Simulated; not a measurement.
# Sr2Au4, r2SCAN: a self-consistent calculation at fixed positions

Program: an electronic-structure code (development build), plane waves with its own PAW datasets. The cell is a known structure type with other elements put in, then strained and with its atoms displaced. It was generated, and needn't be a real material.

## Input

Lengths are in Å, energies in eV and positions fractional. Keys for the starting density, mixing and convergence are left out.

```yaml
crystal:
  lattice:
    - [2.232789, 3.912235, 0.001963]
    - [-2.319106, 3.96207, 0.001482]
    - [0.000871, 0.003599, 8.355569]
  atoms:
    - { symbol: Sr, position: [0.293546, 0.34395, 0.241748] }
    - { symbol: Sr, position: [0.665307, 0.666535, 0.747153] }
    - { symbol: Au, position: [0.050544, 0.986414, 0.981417] }
    - { symbol: Au, position: [0.966872, 0.02865, 0.52235] }
    - { symbol: Au, position: [0.385601, 0.315569, 0.752632] }
    - { symbol: Au, position: [0.647538, 0.661537, 0.239376] }
kpoints:
  mp_grid: { grid: [5, 5, 2], shift: [0.5, 0.0, 0.5] }
magnetization:
  spin_polarized: false
scf:
  occupations: { method: gaussian, width: 0.0106 }
  lower_state_search: "off"
hamiltonian:
  pseudopotentials: { kind: paw }
  xc: r2scan
basis:
  ecutwfc: 500
```

## Result

- Free energy: -59764.4472 eV per cell, -9960.7412 eV per atom (its zero depends on the PAW datasets)
- Energy extrapolated to zero smearing: -59764.4471 eV per cell
- Valence electrons: 96
- k-points at the start of the run: 25
- Spin: not polarised

Electrons near each atom are the smooth valence density's integral over a sphere (radii in Å: Sr 1.40, Au 1.40). The spheres may overlap, only waves up to 11 Å⁻¹ are summed, and the values aren't ionic charges.

| Atom | Electrons |
|---|---|
| Sr 1 | 8.30 |
| Sr 2 | 8.36 |
| Au 3 | 17.81 |
| Au 4 | 17.80 |
| Au 5 | 18.05 |
| Au 6 | 18.03 |

Long-wave Fourier components of the smooth valence density, as the integral over the cell of the density times exp(-iG·r), in electrons:

| h k l | d, Å | Re | Im |
|---|---|---|---|
| 0 0 1 | 8.356 | 1.83 | 4.64 |
| 0 0 2 | 4.178 | -13.5 | -3.04 |
| 0 1 0 | 3.978 | 8.64 | -2.07 |
| 1 1 0 | 3.936 | 11.8 | -3.28 |
| 1 0 0 | 3.903 | 3.51 | -0.09 |
| 0 1 1 | 3.592 | 14.1 | 9.20 |
| 0 1 -1 | 3.591 | -15.1 | -1.66 |
| 1 1 1 | 3.562 | -16.8 | 1.31 |
| 1 1 -1 | 3.560 | 15.1 | -8.84 |
| 1 0 1 | 3.537 | 8.50 | -6.76 |
| 1 0 -1 | 3.536 | -10.6 | -6.63 |
| 0 1 2 | 2.881 | 37.5 | 0.15 |
| 0 1 -2 | 2.881 | 36.3 | -0.85 |
| 1 1 2 | 2.866 | 33.2 | -1.83 |

This state isn't known to be the ground state.
